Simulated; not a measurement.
# B4Ho2, PBE: a self-consistent calculation at fixed positions

Program: an electronic-structure code (development build), plane waves with its own PAW datasets. The cell matches entry 1510717 of the Crystallography Open Database, at 0.971 times its volume per atom.

## Input

Lengths are in Å, energies in eV and positions fractional. Keys for the starting density, mixing and convergence are left out.

```yaml
crystal:
  lattice:
    - [6.49885744, 0.0, 0.0]
    - [-1.62471436, 2.81408846, 0.0]
    - [0.0, 0.0, 3.77630957]
  atoms:
    - { symbol: B, position: [0.16665, 0.6667, 0.5], spin: 0.0 }
    - { symbol: B, position: [0.66665, 0.6667, 0.5], spin: 0.0 }
    - { symbol: B, position: [0.3333, 0.3333, 0.5], spin: 0.0 }
    - { symbol: B, position: [0.8333, 0.3333, 0.5], spin: 0.0 }
    - { symbol: Ho, position: [0.0, 0.0, 0.0], spin: 4.0 }
    - { symbol: Ho, position: [0.5, 0.0, 0.0], spin: -4.0 }
kpoints:
  mp_grid: { grid: [3, 6, 5], shift: [0.5, 0.0, 0.5] }
magnetization:
  spin_polarized: true
scf:
  occupations: { method: cold, width: 0.1617 }
hamiltonian:
  pseudopotentials: { kind: paw }
  xc: pbe
basis:
  ecutwfc: 420
```

## Result

- Free energy: -23265.0797 eV per cell, -3877.5133 eV per atom (its zero depends on the PAW datasets)
- Energy extrapolated to zero smearing: -23265.0826 eV per cell
- Valence electrons: 54
- k-points at the start of the run: 46 (the crystal's symmetry wasn't imposed)
- Spin: collinear
- Total spin moment of the cell: about 0.0 μB

Electrons near each atom are the smooth valence density's integral over a sphere (radii in Å: B 1.15, Ho 1.40). The spheres may overlap, only waves up to 11 Å⁻¹ are summed, and the values aren't ionic charges. The spin moments are the program's own, from other spheres that don't overlap.

| Atom | Electrons | Spin moment, μB |
|---|---|---|
| B 1 | 3.03 | -0.01 |
| B 2 | 3.03 | 0.01 |
| B 3 | 3.03 | 0.01 |
| B 4 | 3.03 | -0.01 |
| Ho 5 | 19.14 | 3.83 |
| Ho 6 | 19.14 | -3.83 |

Long-wave Fourier components of the smooth valence density, as its integral over the cell times exp(-iG·r), in electrons:

| h k l | d, Å | Re | Im |
|---|---|---|---|
| 0 0 1 | 3.776 | 23.5 | 0.00 |
| 0 1 0 | 2.814 | 23.1 | 0.00 |
| 2 0 0 | 2.814 | 23.1 | 0.00 |
| 2 -1 0 | 2.814 | 23.1 | 0.00 |
| 0 1 1 | 2.256 | 22.7 | 0.00 |
| 0 1 -1 | 2.256 | 22.7 | 0.00 |
| 2 0 1 | 2.256 | 22.7 | 0.00 |
| 2 0 -1 | 2.256 | 22.7 | 0.00 |
| 2 -1 1 | 2.256 | 22.7 | 0.00 |
| 2 -1 -1 | 2.256 | 22.7 | 0.00 |
| 0 0 2 | 1.888 | 18.5 | 0.00 |
| 2 1 0 | 1.625 | 14.1 | 0.00 |
| 2 -2 0 | 1.625 | 14.1 | 0.00 |
| 4 -1 0 | 1.625 | 14.1 | 0.00 |

This state isn't known to be the ground state. An open f shell has many self-consistent states, and a run often ends in a higher one.
